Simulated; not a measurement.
# Nb4Br16Cl, PBE: a self-consistent calculation at fixed positions

Program: an electronic-structure code (development build), plane waves with its own PAW datasets. The cell is a crystal's, with a point defect. It was generated, and needn't be a real material.

## Input

Lengths are in Å, energies in eV and positions fractional. Keys for the starting density, mixing and convergence are left out.

```yaml
crystal:
  lattice:
    - [-4.46484, 3.589404, 4.685914]
    - [4.130998, -3.680762, 4.780758]
    - [8.692975, 7.38664, -0.041671]
  atoms:
    - { symbol: Nb, position: [0.101515, 0.897782, 0.116343] }
    - { symbol: Nb, position: [0.60729, 0.40344, 0.606364] }
    - { symbol: Nb, position: [0.397215, 0.608805, 0.394588] }
    - { symbol: Nb, position: [0.882034, 0.086539, 0.879897] }
    - { symbol: Br, position: [0.23512, 0.221606, 0.037511] }
    - { symbol: Br, position: [0.662363, 0.714848, 0.516922] }
    - { symbol: Br, position: [0.323258, 0.257223, 0.479191] }
    - { symbol: Br, position: [0.824965, 0.783718, 0.972643] }
    - { symbol: Br, position: [0.304593, 0.782733, 0.998402] }
    - { symbol: Br, position: [0.761961, 0.227641, 0.489978] }
    - { symbol: Br, position: [0.451007, 0.455117, 0.742723] }
    - { symbol: Br, position: [0.926634, 0.973997, 0.256945] }
    - { symbol: Br, position: [0.182912, 0.749023, 0.523204] }
    - { symbol: Br, position: [0.718397, 0.220658, 0.993359] }
    - { symbol: Br, position: [0.036002, 0.980306, 0.719792] }
    - { symbol: Br, position: [0.53177, 0.498581, 0.258493] }
    - { symbol: Br, position: [0.432592, 0.964569, 0.252347] }
    - { symbol: Br, position: [0.92368, 0.464772, 0.7849] }
    - { symbol: Br, position: [0.092687, 0.54502, 0.225236] }
    - { symbol: Br, position: [0.561532, 0.065985, 0.734631] }
    - { symbol: Cl, position: [0.604092, 0.929621, 0.101005] }
kpoints:
  mp_grid: { grid: [3, 3, 2], shift: [0.0, 0.0, 0.0] }
magnetization:
  spin_polarized: false
scf:
  occupations: { method: fermi_dirac, width: 0.113 }
  lower_state_search: "off"
hamiltonian:
  pseudopotentials: { kind: paw }
  xc: pbe
basis:
  ecutwfc: 420
```

## Result

- Free energy: -63829.2434 eV per cell, -3039.4878 eV per atom (its zero depends on the PAW datasets)
- Energy extrapolated to zero smearing: -63829.1180 eV per cell
- Valence electrons: 171
- k-points at the start of the run: 10
- Spin: not polarised

Electrons near each atom are the smooth valence density's integral over a sphere (radii in Å: Nb 1.40, Br 1.40, Cl 1.28). The spheres may overlap, only waves up to 11 Å⁻¹ are summed, and the values aren't ionic charges.

| Atom | Electrons |
|---|---|
| Nb 1 | 11.43 |
| Nb 2 | 11.69 |
| Nb 3 | 11.51 |
| Nb 4 | 11.42 |
| Br 5 | 6.08 |
| Br 6 | 6.39 |
| Br 7 | 6.15 |
| Br 8 | 6.32 |
| Br 9 | 6.17 |
| Br 10 | 6.13 |
| Br 11 | 6.34 |
| Br 12 | 6.16 |
| Br 13 | 6.03 |
| Br 14 | 6.29 |
| Br 15 | 6.06 |
| Br 16 | 6.25 |
| Br 17 | 6.13 |
| Br 18 | 6.06 |
| Br 19 | 6.11 |
| Br 20 | 6.13 |
| Cl 21 | 6.36 |

Long-wave Fourier components of the smooth valence density, as the integral over the cell of the density times exp(-iG·r), in electrons:

| h k l | d, Å | Re | Im |
|---|---|---|---|
| 0 0 1 | 11.247 | 3.46 | -3.49 |
| 1 0 0 | 7.227 | -8.91 | 4.54 |
| 0 1 0 | 7.182 | 9.90 | 3.35 |
| 1 0 -1 | 6.486 | 48.3 | -1.10 |
| 0 1 1 | 6.282 | 54.2 | -0.70 |
| 0 1 -1 | 5.848 | 11.4 | 5.54 |
| 1 0 1 | 5.742 | 4.96 | 6.27 |
| 0 0 2 | 5.623 | 8.18 | -7.90 |
| 1 -1 0 | 5.553 | 7.91 | 0.28 |
| 1 -1 -1 | 5.337 | -11.0 | 3.87 |
| 1 0 -2 | 4.756 | -0.58 | -1.97 |
| 1 1 0 | 4.733 | 38.4 | 9.69 |
| 1 -1 1 | 4.685 | 0.87 | 4.49 |
| 0 1 2 | 4.608 | 4.88 | -4.22 |

This state isn't known to be the ground state.
